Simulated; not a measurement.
# Cu3VSe4, PBE: a self-consistent calculation at fixed positions

Program: an electronic-structure code (development build), plane waves with its own PAW datasets. The cell is a slab in vacuum. It was generated, and needn't be a real material.

## Input

Lengths are in Å, energies in eV and positions fractional. Keys for the starting density, mixing and convergence are left out.

```yaml
crystal:
  lattice:
    - [5.283396, 0.0, 0.0]
    - [-0.074624, 8.127935, 0.0]
    - [0.0, 0.0, 19.11481739]
  atoms:
    - { symbol: Cu, position: [0.516598, 0.38777, 0.55386968], spin: 1.0 }
    - { symbol: Cu, position: [0.51187, 0.897222, 0.54939638], spin: 1.0 }
    - { symbol: Cu, position: [0.013065, 0.626189, 0.44837166], spin: 1.0 }
    - { symbol: V, position: [0.500284, 0.621805, 0.4446812], spin: -2.0 }
    - { symbol: Se, position: [0.271868, 0.387346, 0.45012892] }
    - { symbol: Se, position: [0.773223, 0.650569, 0.55362504] }
    - { symbol: Se, position: [0.271667, 0.881184, 0.44726504] }
    - { symbol: Se, position: [0.773669, 0.145959, 0.5553188] }
kpoints:
  mp_grid: { grid: [4, 3, 1], shift: [0.0, 0.5, 0.0] }
magnetization:
  spin_polarized: true
scf:
  occupations: { method: fermi_dirac }
hamiltonian:
  pseudopotentials: { kind: paw }
  xc: pbe
efield:
  axis: 3
  dipole_correction: true
  amplitude: -0.221
basis:
  ecutwfc: 420
```

## Result

- Free energy: -44663.3118 eV per cell, -5582.9140 eV per atom (its zero depends on the PAW datasets)
- Energy extrapolated to zero smearing: -44663.2390 eV per cell
- Valence electrons: 134
- k-points at the start of the run: 7
- Spin: collinear
- Total spin moment of the cell: about -0.2 μB

Electrons near each atom are the smooth valence density's integral over a sphere (radii in Å: Cu 1.40, V 1.40, Se 1.40). The spheres may overlap, only waves up to 11 Å⁻¹ are summed, and the values aren't ionic charges. The spin moments are the program's own, from other spheres that don't overlap.

| Atom | Electrons | Spin moment, μB |
|---|---|---|
| Cu 1 | 18.41 | 0.11 |
| Cu 2 | 18.41 | 0.12 |
| Cu 3 | 18.58 | 0.04 |
| V 4 | 12.20 | -0.99 |
| Se 5 | 15.13 | 0.06 |
| Se 6 | 15.02 | 0.07 |
| Se 7 | 15.01 | 0.07 |
| Se 8 | 14.82 | 0.28 |

Long-wave Fourier components of the smooth valence density, as its integral over the cell times exp(-iG·r), in electrons:

| h k l | d, Å | Re | Im |
|---|---|---|---|
| 0 0 1 | 19.115 | -125 | 2.33 |
| 0 0 2 | 9.557 | 102 | -4.31 |
| 0 1 0 | 8.128 | -20.6 | 21.0 |
| 0 1 1 | 7.480 | 27.1 | -12.8 |
| 0 1 -1 | 7.480 | 11.5 | -26.6 |
| 0 0 3 | 6.372 | -67.3 | 5.67 |
| 0 1 2 | 6.192 | -29.8 | 3.53 |
| 0 1 -2 | 6.192 | -1.36 | 29.1 |
| 1 0 0 | 5.283 | -27.7 | 1.72 |
| 1 0 1 | 5.092 | 6.68 | -11.5 |
| 1 0 -1 | 5.092 | 45.3 | 8.62 |
| 0 1 3 | 5.014 | 28.4 | 5.61 |
| 0 1 -3 | 5.014 | -8.07 | -28.1 |
| 0 0 4 | 4.779 | 28.7 | -6.26 |

This state isn't known to be the ground state.
